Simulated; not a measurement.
# Pt3Er3Se3, PBE: a self-consistent calculation at fixed positions

Program: an electronic-structure code (development build), plane waves with its own PAW datasets. The cell is a known structure type with other elements put in, then strained and with its atoms displaced. It was generated, and needn't be a real material.

## Input

Lengths are in Å, energies in eV and positions fractional. Keys for the starting density, mixing and convergence are left out.

```yaml
crystal:
  lattice:
    - [7.501899, 0.019077, -0.004356]
    - [-3.734428, 6.509469, 0.001938]
    - [-0.002181, -0.000139, 3.725052]
  atoms:
    - { symbol: Pt, position: [0.327648, 0.651063, 0.011277] }
    - { symbol: Pt, position: [0.660938, 0.330688, 0.038406] }
    - { symbol: Er, position: [0.572564, 0.012567, 0.473874] }
    - { symbol: Er, position: [0.431577, 0.435445, 0.475721] }
    - { symbol: Er, position: [0.996802, 0.588311, 0.504564] }
    - { symbol: Pt, position: [0.997423, 0.996808, 0.508104] }
    - { symbol: Se, position: [0.240955, 0.989505, 0.974086] }
    - { symbol: Se, position: [0.768911, 0.750629, 0.985526] }
    - { symbol: Se, position: [0.013171, 0.257188, 0.03735] }
kpoints:
  mp_grid: { grid: [3, 3, 5], shift: [0.0, 0.0, 0.5] }
magnetization:
  spin_polarized: false
scf:
  occupations: { method: fermi_dirac }
  lower_state_search: "off"
hamiltonian:
  pseudopotentials: { kind: paw }
  xc: pbe
basis:
  ecutwfc: 420
```

## Result

- Free energy: -90242.3488 eV per cell, -10026.9276 eV per atom (its zero depends on the PAW datasets)
- Energy extrapolated to zero smearing: -90241.4919 eV per cell
- Valence electrons: 168
- k-points at the start of the run: 23
- Spin: not polarised

Electrons near each atom are the smooth valence density's integral over a sphere (radii in Å: Pt 1.40, Er 1.40, Se 1.40). The spheres may overlap, only waves up to 11 Å⁻¹ are summed, and the values aren't ionic charges.

| Atom | Electrons |
|---|---|
| Pt 1 | 17.05 |
| Pt 2 | 17.08 |
| Er 3 | 20.08 |
| Er 4 | 20.12 |
| Er 5 | 20.08 |
| Pt 6 | 17.12 |
| Se 7 | 15.10 |
| Se 8 | 15.12 |
| Se 9 | 15.06 |

Long-wave Fourier components of the smooth valence density, as its integral over the cell times exp(-iG·r), in electrons:

| h k l | d, Å | Re | Im |
|---|---|---|---|
| 0 1 0 | 6.519 | -2.49 | 1.36 |
| 1 0 0 | 6.517 | 1.05 | -0.75 |
| 1 -1 0 | 6.488 | 0.77 | -4.41 |
| 1 1 0 | 3.769 | 9.26 | 9.07 |
| 1 -2 0 | 3.752 | 0.09 | -1.04 |
| 2 -1 0 | 3.751 | 13.5 | -4.57 |
| 0 0 1 | 3.725 | -0.15 | -7.86 |
| 0 2 0 | 3.260 | 22.7 | -3.08 |
| 2 0 0 | 3.258 | 23.5 | -0.81 |
| 2 -2 0 | 3.244 | 19.3 | 3.23 |
| 1 0 -1 | 3.235 | -0.48 | -7.23 |
| 0 1 -1 | 3.234 | 5.63 | -4.26 |
| 0 1 1 | 3.234 | -8.25 | 3.14 |
| 1 0 1 | 3.232 | 4.23 | 2.45 |

This state isn't known to be the ground state.
